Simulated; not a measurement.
# SnMn3C, PBE: a self-consistent calculation at fixed positions

Program: an electronic-structure code (development build), plane waves with its own PAW datasets. The cell is a known structure type with other elements put in, then strained and with its atoms displaced. It was generated, and needn't be a real material.

## Input

Lengths are in Å, energies in eV and positions fractional. Keys for the starting density, mixing and convergence are left out.

```yaml
crystal:
  lattice:
    - [4.142232, -0.006732, 0.001303]
    - [-0.006732, 4.148069, -0.041614]
    - [0.001303, -0.041614, 4.121725]
  atoms:
    - { symbol: Sn, position: [0.994296, 0.976863, 0.006366] }
    - { symbol: Mn, position: [0.988342, 0.502546, 0.46336] }
    - { symbol: Mn, position: [0.490228, 0.998291, 0.493556] }
    - { symbol: Mn, position: [0.509326, 0.482996, 0.010061] }
    - { symbol: C, position: [0.501135, 0.486565, 0.494981] }
kpoints:
  mp_grid: { grid: [4, 4, 5], shift: [0.0, 0.0, 0.0] }
magnetization:
  spin_polarized: false
scf:
  occupations: { method: fermi_dirac }
  lower_state_search: "off"
hamiltonian:
  pseudopotentials: { kind: paw }
  xc: pbe
basis:
  ecutwfc: 420
```

## Result

- Free energy: -17970.0192 eV per cell, -3594.0038 eV per atom (its zero depends on the PAW datasets)
- Energy extrapolated to zero smearing: -17969.8481 eV per cell
- Valence electrons: 63
- k-points at the start of the run: 42
- Spin: not polarised

Electrons near each atom are the smooth valence density's integral over a sphere (radii in Å: Sn 1.40, Mn 1.40, C 1.06). The spheres may overlap, only waves up to 11 Å⁻¹ are summed, and the values aren't ionic charges.

| Atom | Electrons |
|---|---|
| Sn 1 | 12.26 |
| Mn 2 | 14.62 |
| Mn 3 | 14.60 |
| Mn 4 | 14.64 |
| C 5 | 3.88 |

Long-wave Fourier components of the smooth valence density, as the integral over the cell of the density times exp(-iG·r), in electrons:

| h k l | d, Å | Re | Im |
|---|---|---|---|
| 0 1 0 | 4.147 | -5.03 | 0.25 |
| 1 0 0 | 4.142 | -4.99 | 1.26 |
| 0 0 1 | 4.121 | -4.69 | -4.58 |
| 0 1 -1 | 2.953 | -0.30 | -2.38 |
| 1 -1 0 | 2.936 | -0.16 | -4.25 |
| 1 1 0 | 2.926 | -0.14 | 0.78 |
| 1 0 1 | 2.922 | 0.47 | -0.76 |
| 1 0 -1 | 2.921 | 0.07 | 2.28 |
| 0 1 1 | 2.894 | -0.33 | 2.32 |
| 1 -1 1 | 2.408 | 30.6 | 0.73 |
| 1 1 -1 | 2.401 | 30.9 | 1.09 |
| 1 -1 -1 | 2.375 | 30.8 | -2.26 |
| 1 1 1 | 2.370 | 30.5 | 4.04 |
| 0 2 0 | 2.074 | 29.5 | 3.34 |

This state isn't known to be the ground state. Spin polarisation was switched off, and a magnetic state may lie much lower.
